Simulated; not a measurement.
# In7CoCe2, PBE: a self-consistent calculation at fixed positions

Program: an electronic-structure code (development build), plane waves with its own PAW datasets. The cell is a crystal's, with a point defect. It was generated, and needn't be a real material.

## Input

Lengths are in Å, energies in eV and positions fractional. Keys for the starting density, mixing and convergence are left out.

```yaml
crystal:
  lattice:
    - [4.843505, 0.015731, 0.006401]
    - [0.015731, 4.588716, 0.097271]
    - [0.016901, 0.256824, 11.744863]
  atoms:
    - { symbol: In, position: [0.020956, 0.532049, 0.503629] }
    - { symbol: In, position: [0.493175, 0.472573, 0.273793] }
    - { symbol: In, position: [0.507157, 0.524919, 0.674514] }
    - { symbol: Co, position: [0.007715, 0.037077, 0.98124] }
    - { symbol: Ce, position: [0.020888, 0.980612, 0.315348] }
    - { symbol: Ce, position: [0.968099, 0.083063, 0.694867] }
    - { symbol: In, position: [0.945144, 0.465324, 0.122516] }
    - { symbol: In, position: [0.514656, 0.013575, 0.126874] }
    - { symbol: In, position: [0.006674, 0.494464, 0.89727] }
    - { symbol: In, position: [0.514872, 0.065843, 0.868589] }
kpoints:
  mp_grid: { grid: [4, 4, 2], shift: [0.5, 0.0, 0.0] }
magnetization:
  spin_polarized: false
scf:
  occupations: { method: fermi_dirac }
  lower_state_search: "off"
hamiltonian:
  pseudopotentials: { kind: paw }
  xc: pbe
basis:
  ecutwfc: 420
```

## Result

- Free energy: -57462.2180 eV per cell, -5746.2218 eV per atom (its zero depends on the PAW datasets)
- Energy extrapolated to zero smearing: -57461.9301 eV per cell
- Valence electrons: 132
- k-points at the start of the run: 16
- Spin: not polarised

Electrons near each atom are the smooth valence density's integral over a sphere (radii in Å: In 1.40, Co 1.39, Ce 1.40). The spheres may overlap, only waves up to 11 Å⁻¹ are summed, and the values aren't ionic charges.

| Atom | Electrons |
|---|---|
| In 1 | 11.54 |
| In 2 | 11.58 |
| In 3 | 11.49 |
| Co 4 | 16.70 |
| Ce 5 | 9.37 |
| Ce 6 | 9.38 |
| In 7 | 11.64 |
| In 8 | 11.54 |
| In 9 | 11.71 |
| In 10 | 11.53 |

Long-wave Fourier components of the smooth valence density, as its integral over the cell times exp(-iG·r), in electrons:

| h k l | d, Å | Re | Im |
|---|---|---|---|
| 0 0 1 | 11.737 | 24.3 | 0.36 |
| 0 0 2 | 5.868 | -1.67 | -2.17 |
| 1 0 0 | 4.843 | 20.1 | 3.39 |
| 0 1 0 | 4.585 | -1.57 | -11.9 |
| 1 0 1 | 4.481 | 5.93 | 5.99 |
| 1 0 -1 | 4.473 | 6.96 | 1.35 |
| 0 1 1 | 4.335 | 25.5 | -7.76 |
| 0 1 -1 | 4.210 | 20.1 | -11.9 |
| 0 0 3 | 3.912 | 5.51 | 12.5 |
| 1 0 2 | 3.740 | 36.2 | 6.09 |
| 1 0 -2 | 3.731 | 25.6 | -10.6 |
| 0 1 2 | 3.691 | 7.19 | 9.85 |
| 0 1 -2 | 3.540 | 5.20 | -7.11 |
| 1 1 0 | 3.341 | 0.93 | -1.56 |

This state isn't known to be the ground state.
